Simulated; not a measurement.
# Zn2Pd6Sn8, r2SCAN: a self-consistent calculation at fixed positions

Program: an electronic-structure code (development build), plane waves with its own PAW datasets. The cell is a known structure type with other elements put in, then strained and with its atoms displaced. It was generated, and needn't be a real material.

## Input

Lengths are in Å, energies in eV and positions fractional. Keys for the starting density, mixing and convergence are left out.

```yaml
crystal:
  lattice:
    - [6.907729, 0.079945, -0.045111]
    - [0.079945, 6.793803, 0.007438]
    - [-0.045111, 0.007438, 6.707644]
  atoms:
    - { symbol: Zn, position: [0.021437, 0.970456, 0.021625] }
    - { symbol: Zn, position: [0.486273, 0.535869, 0.488235] }
    - { symbol: Pd, position: [0.2714, 0.039797, 0.518713] }
    - { symbol: Pd, position: [0.472039, 0.738732, 0.005495] }
    - { symbol: Pd, position: [0.788249, 0.006058, 0.504047] }
    - { symbol: Pd, position: [0.52866, 0.256695, 0.985] }
    - { symbol: Pd, position: [0.983266, 0.506991, 0.77037] }
    - { symbol: Pd, position: [0.991595, 0.522283, 0.234851] }
    - { symbol: Sn, position: [0.251801, 0.205646, 0.250939] }
    - { symbol: Sn, position: [0.240638, 0.716956, 0.753639] }
    - { symbol: Sn, position: [0.745429, 0.733928, 0.24246] }
    - { symbol: Sn, position: [0.735583, 0.246223, 0.727459] }
    - { symbol: Sn, position: [0.75081, 0.741673, 0.782126] }
    - { symbol: Sn, position: [0.728271, 0.255606, 0.261197] }
    - { symbol: Sn, position: [0.304359, 0.274498, 0.752917] }
    - { symbol: Sn, position: [0.270659, 0.752561, 0.242794] }
kpoints:
  mp_grid: { grid: [3, 3, 3], shift: [0.0, 0.5, 0.5] }
magnetization:
  spin_polarized: false
scf:
  occupations: { method: fermi_dirac }
  lower_state_search: "off"
hamiltonian:
  pseudopotentials: { kind: paw }
  xc: r2scan
basis:
  ecutwfc: 500
```

## Result

- Free energy: -96863.0881 eV per cell, -6053.9430 eV per atom (its zero depends on the PAW datasets)
- Energy extrapolated to zero smearing: -96863.0019 eV per cell
- Valence electrons: 244
- k-points at the start of the run: 14
- Spin: not polarised

Electrons near each atom are the smooth valence density's integral over a sphere (radii in Å: Zn 1.40, Pd 1.40, Sn 1.40). The spheres may overlap, only waves up to 11 Å⁻¹ are summed, and the values aren't ionic charges.

| Atom | Electrons |
|---|---|
| Zn 1 | 11.18 |
| Zn 2 | 11.29 |
| Pd 3 | 18.01 |
| Pd 4 | 18.14 |
| Pd 5 | 17.82 |
| Pd 6 | 18.15 |
| Pd 7 | 17.88 |
| Pd 8 | 17.72 |
| Sn 9 | 12.75 |
| Sn 10 | 12.69 |
| Sn 11 | 12.72 |
| Sn 12 | 12.83 |
| Sn 13 | 12.64 |
| Sn 14 | 12.63 |
| Sn 15 | 12.88 |
| Sn 16 | 12.87 |

Long-wave Fourier components of the smooth valence density, as its integral over the cell times exp(-iG·r), in electrons:

| h k l | d, Å | Re | Im |
|---|---|---|---|
| 1 0 0 | 6.906 | -6.16 | 0.59 |
| 0 1 0 | 6.792 | -4.99 | 3.05 |
| 0 0 1 | 6.707 | 5.03 | 0.63 |
| 1 1 0 | 4.900 | -3.22 | 4.17 |
| 1 0 -1 | 4.844 | -7.30 | 1.98 |
| 1 -1 0 | 4.787 | -9.58 | -11.7 |
| 1 0 1 | 4.780 | -7.91 | -2.79 |
| 0 1 1 | 4.778 | -10.1 | 5.27 |
| 0 1 -1 | 4.767 | -19.8 | 14.4 |
| 1 1 -1 | 3.971 | 11.8 | 2.68 |
| 1 1 1 | 3.942 | -10.1 | -0.70 |
| 1 -1 -1 | 3.917 | -6.59 | -4.33 |
| 1 -1 1 | 3.876 | -7.10 | -7.86 |
| 2 0 0 | 3.453 | -26.3 | 15.2 |

This state isn't known to be the ground state.
